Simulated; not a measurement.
# MgZnAg2, PBE: a self-consistent calculation at fixed positions

Program: an electronic-structure code (development build), plane waves with its own PAW datasets. The cell is strained, with displaced atoms. It was generated, and needn't be a real material.

## Input

Lengths are in Å, energies in eV and positions fractional. Keys for the starting density, mixing and convergence are left out.

```yaml
crystal:
  lattice:
    - [-0.001922, 3.324387, 3.214728]
    - [3.181278, 0.047748, 3.165058]
    - [3.228876, 3.322315, 0.00015]
  atoms:
    - { symbol: Mg, position: [0.991422, 0.978975, 0.041936] }
    - { symbol: Zn, position: [0.487649, 0.499446, 0.491335] }
    - { symbol: Ag, position: [0.18429, 0.243494, 0.304576] }
    - { symbol: Ag, position: [0.73742, 0.746493, 0.732965] }
kpoints:
  mp_grid: { grid: [5, 5, 5], shift: [0.5, 0.0, 0.0] }
magnetization:
  spin_polarized: false
scf:
  occupations: { method: fermi_dirac }
  lower_state_search: "off"
hamiltonian:
  pseudopotentials: { kind: paw }
  xc: pbe
basis:
  ecutwfc: 420
```

## Result

- Free energy: -20424.4246 eV per cell, -5106.1062 eV per atom (its zero depends on the PAW datasets)
- Energy extrapolated to zero smearing: -20424.4055 eV per cell
- Valence electrons: 60
- k-points at the start of the run: 63
- Spin: not polarised

Electrons near each atom are the smooth valence density's integral over a sphere (radii in Å: Mg 1.40, Zn 1.40, Ag 1.40). The spheres may overlap, only waves up to 11 Å⁻¹ are summed, and the values aren't ionic charges.

| Atom | Electrons |
|---|---|
| Mg 1 | 9.10 |
| Zn 2 | 11.23 |
| Ag 3 | 18.16 |
| Ag 4 | 18.15 |

Long-wave Fourier components of the smooth valence density, as its integral over the cell times exp(-iG·r), in electrons:

| h k l | d, Å | Re | Im |
|---|---|---|---|
| 1 0 0 | 3.752 | 3.06 | 0.86 |
| 0 0 1 | 3.748 | -8.30 | -1.78 |
| 1 1 1 | 3.747 | -0.17 | -1.65 |
| 0 1 0 | 3.675 | -1.40 | 1.00 |
| 1 0 1 | 3.299 | -10.6 | -3.83 |
| 0 1 1 | 3.205 | -9.76 | 1.78 |
| 1 1 0 | 3.189 | -9.09 | -5.06 |
| 1 1 2 | 2.316 | 32.0 | 0.06 |
| 2 1 1 | 2.311 | 31.3 | 9.13 |
| 1 -1 0 | 2.283 | 32.1 | 4.15 |
| 1 0 -1 | 2.279 | 29.8 | 8.52 |
| 0 1 -1 | 2.275 | 31.5 | 4.84 |
| 1 2 1 | 2.243 | 31.8 | 4.94 |
| 2 1 2 | 1.991 | -2.31 | -3.81 |

This state isn't known to be the ground state.
